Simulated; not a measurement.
# Ag2DyIn, HSE06: a self-consistent calculation at fixed positions

Program: an electronic-structure code (development build), plane waves with its own PAW datasets. The cell is a known structure type with other elements put in, at an estimated volume. It was generated, and needn't be a real material.

## Input

Lengths are in Å, energies in eV and positions fractional. Keys for the starting density, mixing and convergence are left out.

```yaml
crystal:
  lattice:
    - [0.0, 3.42764, 3.42764]
    - [3.42764, 0.0, 3.42764]
    - [3.42764, 3.42764, 0.0]
  atoms:
    - { symbol: Ag, position: [0.25, 0.25, 0.25] }
    - { symbol: Ag, position: [0.75, 0.75, 0.75] }
    - { symbol: Dy, position: [0.5, 0.5, 0.5] }
    - { symbol: In, position: [0.0, 0.0, 0.0] }
kpoints:
  mp_grid: { grid: [3, 3, 3], shift: [0, 0, 0] }
magnetization:
  spin_polarized: false
scf:
  occupations: { method: fermi_dirac }
hamiltonian:
  pseudopotentials: { kind: paw }
  xc: hse06
basis:
  ecutwfc: 420
```

## Result

The hybrid ran on the mesh above. Its free energy and density were then corrected to a 5×5×5 mesh, by adding the change that a PBE run showed between the two meshes.

- Free energy: -31390.8119 eV per cell, -7847.7030 eV per atom (its zero depends on the PAW datasets)
- Valence electrons: 71
- Spin: not polarised

Electrons near each atom are the smooth valence density's integral over a sphere (radii in Å: Ag 1.40, Dy 1.40, In 1.40). The spheres may overlap, only waves up to 11 Å⁻¹ are summed, and the values aren't ionic charges.

| Atom | Electrons |
|---|---|
| Ag 1 | 18.19 |
| Ag 2 | 18.19 |
| Dy 3 | 18.00 |
| In 4 | 11.53 |

Long-wave Fourier components of the smooth valence density, as its integral over the cell times exp(-iG·r), in electrons:

| h k l | d, Å | Re | Im |
|---|---|---|---|
| 0 0 1 | 3.958 | -5.67 | 0.00 |
| 0 1 0 | 3.958 | -5.67 | 0.00 |
| 1 0 0 | 3.958 | -5.67 | 0.00 |
| 1 1 1 | 3.958 | -5.67 | 0.00 |
| 0 1 1 | 3.428 | -5.34 | 0.00 |
| 1 0 1 | 3.428 | -5.34 | 0.00 |
| 1 1 0 | 3.428 | -5.33 | 0.00 |
| 0 1 -1 | 2.424 | 37.8 | 0.00 |
| 1 0 -1 | 2.424 | 37.8 | 0.00 |
| 1 1 2 | 2.424 | 37.7 | 0.00 |
| 1 2 1 | 2.424 | 37.8 | 0.00 |
| 1 -1 0 | 2.424 | 37.7 | 0.00 |
| 2 1 1 | 2.424 | 37.8 | 0.00 |
| 0 1 2 | 2.067 | -4.16 | 0.00 |

This state isn't known to be the ground state.
